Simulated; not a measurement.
# Pd20I8Al4, a composed functional: a self-consistent calculation at fixed positions

Program: an electronic-structure code (development build), plane waves with its own PAW datasets. The cell is strained, with displaced atoms. It was generated, and needn't be a real material.

## Input

Lengths are in Å, energies in eV and positions fractional. Keys for the starting density, mixing and convergence are left out.

```yaml
crystal:
  lattice:
    - [3.968662, 8.073889, 0.028908]
    - [8.073779, -0.068228, 0.12024]
    - [1.856289, 2.047608, -9.852875]
  atoms:
    - { symbol: Pd, position: [0.008731, 0.997687, 0.000431] }
    - { symbol: Pd, position: [0.003173, 0.496548, 0.001984] }
    - { symbol: Pd, position: [0.502433, 0.250266, 0.000808] }
    - { symbol: Pd, position: [0.499072, 0.747696, 0.000212] }
    - { symbol: I, position: [0.088022, 0.04812, 0.640083] }
    - { symbol: I, position: [0.087469, 0.544625, 0.630891] }
    - { symbol: I, position: [0.580688, 0.299473, 0.637063] }
    - { symbol: I, position: [0.594317, 0.783027, 0.64042] }
    - { symbol: I, position: [0.404453, 0.21944, 0.371318] }
    - { symbol: I, position: [0.403368, 0.703334, 0.364026] }
    - { symbol: I, position: [0.906115, 0.451941, 0.366813] }
    - { symbol: I, position: [0.917725, 0.951532, 0.365268] }
    - { symbol: Pd, position: [0.29674, 0.39875, 0.827597] }
    - { symbol: Pd, position: [0.298899, 0.892675, 0.827879] }
    - { symbol: Pd, position: [0.794828, 0.144397, 0.824529] }
    - { symbol: Pd, position: [0.795005, 0.648489, 0.817525] }
    - { symbol: Pd, position: [0.051045, 0.264861, 0.820081] }
    - { symbol: Pd, position: [0.050826, 0.764133, 0.824059] }
    - { symbol: Pd, position: [0.542336, 0.026553, 0.825013] }
    - { symbol: Pd, position: [0.551031, 0.514577, 0.814119] }
    - { symbol: Pd, position: [0.210439, 0.35104, 0.181499] }
    - { symbol: Pd, position: [0.200301, 0.850787, 0.176183] }
    - { symbol: Pd, position: [0.695537, 0.108368, 0.177634] }
    - { symbol: Pd, position: [0.704068, 0.594267, 0.183518] }
    - { symbol: Pd, position: [0.447325, 0.483031, 0.180226] }
    - { symbol: Pd, position: [0.467051, 0.97191, 0.172147] }
    - { symbol: Pd, position: [0.961083, 0.22695, 0.170198] }
    - { symbol: Pd, position: [0.958228, 0.734299, 0.176829] }
    - { symbol: Al, position: [0.25057, 0.126034, 0.001357] }
    - { symbol: Al, position: [0.247119, 0.62918, 0.009678] }
    - { symbol: Al, position: [0.746398, 0.368534, 0.999934] }
    - { symbol: Al, position: [0.758122, 0.870203, 0.00832] }
kpoints:
  mp_grid: { grid: [3, 3, 2], shift: [0.5, 0.0, 0.0] }
magnetization:
  spin_polarized: false
scf:
  occupations: { method: fermi_dirac }
  lower_state_search: "off"
hamiltonian:
  pseudopotentials: { kind: paw }
  xc:
    exchange: { pbe: { weight: 1.0, kappa: 1.146, mu: 0.1233 } }
    correlation: pbesol
basis:
  ecutwfc: 420
```

## Result

- Free energy: -199747.5232 eV per cell, -6242.1101 eV per atom (its zero depends on the PAW datasets)
- Energy extrapolated to zero smearing: -199747.2907 eV per cell
- Valence electrons: 508
- k-points at the start of the run: 10
- Spin: not polarised

Electrons near each atom are the smooth valence density's integral over a sphere (radii in Å: Pd 1.40, I 1.40, Al 1.40). The spheres may overlap, only waves up to 11 Å⁻¹ are summed, and the values aren't ionic charges.

| Atom | Electrons |
|---|---|
| Pd 1 | 17.54 |
| Pd 2 | 17.46 |
| Pd 3 | 17.53 |
| Pd 4 | 17.47 |
| I 5 | 15.13 |
| I 6 | 15.10 |
| I 7 | 15.14 |
| I 8 | 15.14 |
| I 9 | 15.10 |
| I 10 | 15.12 |
| I 11 | 15.10 |
| I 12 | 15.12 |
| Pd 13 | 17.41 |
| Pd 14 | 17.42 |
| Pd 15 | 17.40 |
| Pd 16 | 17.37 |
| Pd 17 | 17.40 |
| Pd 18 | 17.38 |
| Pd 19 | 17.39 |
| Pd 20 | 17.44 |
| Pd 21 | 17.39 |
| Pd 22 | 17.49 |
| Pd 23 | 17.39 |
| Pd 24 | 17.37 |
| Pd 25 | 17.47 |
| Pd 26 | 17.38 |
| Pd 27 | 17.43 |
| Pd 28 | 17.43 |
| Al 29 | 2.24 |
| Al 30 | 2.29 |
| Al 31 | 2.18 |
| Al 32 | 2.20 |

Long-wave Fourier components of the smooth valence density, as its integral over the cell times exp(-iG·r), in electrons:

| h k l | d, Å | Re | Im |
|---|---|---|---|
| 0 0 1 | 9.872 | 116 | 0.40 |
| 1 0 0 | 7.930 | -0.85 | -3.99 |
| 0 1 0 | 7.263 | -3.94 | -0.76 |
| 1 1 0 | 6.965 | 3.76 | 2.25 |
| 1 0 1 | 6.925 | -2.57 | -2.89 |
| 1 1 1 | 6.478 | 3.60 | -1.86 |
| 0 1 1 | 6.032 | 5.92 | 0.57 |
| 0 1 -1 | 5.684 | 4.26 | -0.88 |
| 1 0 -1 | 5.636 | 0.93 | -1.02 |
| 1 1 -1 | 5.135 | -1.85 | 1.94 |
| 0 0 2 | 4.936 | -94.7 | -0.78 |
| 1 0 2 | 4.646 | 4.68 | -3.46 |
| 1 1 2 | 4.585 | -3.31 | 1.73 |
| 1 -1 0 | 4.513 | 3.32 | -1.86 |

This state isn't known to be the ground state.
